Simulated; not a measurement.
# B4P2K10, a composed functional: a self-consistent calculation at fixed positions

Program: an electronic-structure code (development build), plane waves with its own PAW datasets. The cell is a known structure type with other elements put in, at an estimated volume. It was generated, and needn't be a real material.

## Input

Lengths are in Å, energies in eV and positions fractional. Keys for the starting density, mixing and convergence are left out.

```yaml
crystal:
  lattice:
    - [0.0, 7.484926, 0.0]
    - [7.484926, 0.0, 0.0]
    - [3.742463, 3.742463, -7.053471]
  atoms:
    - { symbol: B, position: [0.875, 0.375, 0.0] }
    - { symbol: B, position: [0.375, 0.125, 0.0] }
    - { symbol: B, position: [0.125, 0.625, 0.0] }
    - { symbol: B, position: [0.625, 0.875, 0.0] }
    - { symbol: P, position: [0.25, 0.25, 0.5] }
    - { symbol: P, position: [0.75, 0.75, 0.5] }
    - { symbol: K, position: [0.0, 0.0, 0.0] }
    - { symbol: K, position: [0.5, 0.5, 0.0] }
    - { symbol: K, position: [0.809, 0.309, 0.72] }
    - { symbol: K, position: [0.309, 0.471, 0.72] }
    - { symbol: K, position: [0.471, 0.971, 0.72] }
    - { symbol: K, position: [0.971, 0.809, 0.72] }
    - { symbol: K, position: [0.691, 0.529, 0.28] }
    - { symbol: K, position: [0.191, 0.691, 0.28] }
    - { symbol: K, position: [0.029, 0.191, 0.28] }
    - { symbol: K, position: [0.529, 0.029, 0.28] }
kpoints:
  mp_grid: { grid: [3, 3, 3], shift: [0.0, 0.0, 0.0] }
magnetization:
  spin_polarized: false
scf:
  occupations: { method: fermi_dirac }
  lower_state_search: "off"
hamiltonian:
  pseudopotentials: { kind: paw }
  xc: { exchange: { pbe: 0.59, b88: 0.41 }, correlation: lda }
basis:
  ecutwfc: 420
```

## Result

- Free energy: -17773.2855 eV per cell, -1110.8303 eV per atom (its zero depends on the PAW datasets)
- Energy extrapolated to zero smearing: -17773.0163 eV per cell
- Valence electrons: 112
- k-points at the start of the run: 6
- Spin: not polarised

Electrons near each atom are the smooth valence density's integral over a sphere (radii in Å: B 1.15, P 1.39, K 1.40). The spheres may overlap, only waves up to 11 Å⁻¹ are summed, and the values aren't ionic charges.

| Atom | Electrons |
|---|---|
| B 1 | 2.27 |
| B 2 | 2.27 |
| B 3 | 2.27 |
| B 4 | 2.27 |
| P 5 | 4.38 |
| P 6 | 4.38 |
| K 7 | 7.94 |
| K 8 | 7.94 |
| K 9 | 7.94 |
| K 10 | 7.94 |
| K 11 | 7.94 |
| K 12 | 7.94 |
| K 13 | 7.94 |
| K 14 | 7.94 |
| K 15 | 7.94 |
| K 16 | 7.94 |

Long-wave Fourier components of the smooth valence density, as its integral over the cell times exp(-iG·r), in electrons:

| h k l | d, Å | Re | Im |
|---|---|---|---|
| 0 0 1 | 7.053 | 5.93 | 0.00 |
| 1 1 1 | 5.293 | 3.95 | 0.00 |
| 1 -1 0 | 5.293 | 3.95 | 0.00 |
| 1 1 0 | 4.233 | 4.09 | 0.00 |
| 1 1 2 | 4.233 | 4.09 | 0.00 |
| 1 -1 1 | 4.233 | 4.09 | 0.00 |
| 1 -1 -1 | 4.233 | 4.09 | 0.00 |
| 0 2 1 | 3.743 | -7.82 | 0.00 |
| 2 0 1 | 3.743 | -7.82 | 0.00 |
| 0 0 2 | 3.527 | -19.2 | 0.00 |
| 0 2 0 | 3.306 | 10.7 | 0.00 |
| 2 0 0 | 3.306 | 10.7 | 0.00 |
| 0 2 2 | 3.306 | 10.7 | 0.00 |
| 2 0 2 | 3.306 | 10.7 | 0.00 |

This state isn't known to be the ground state.
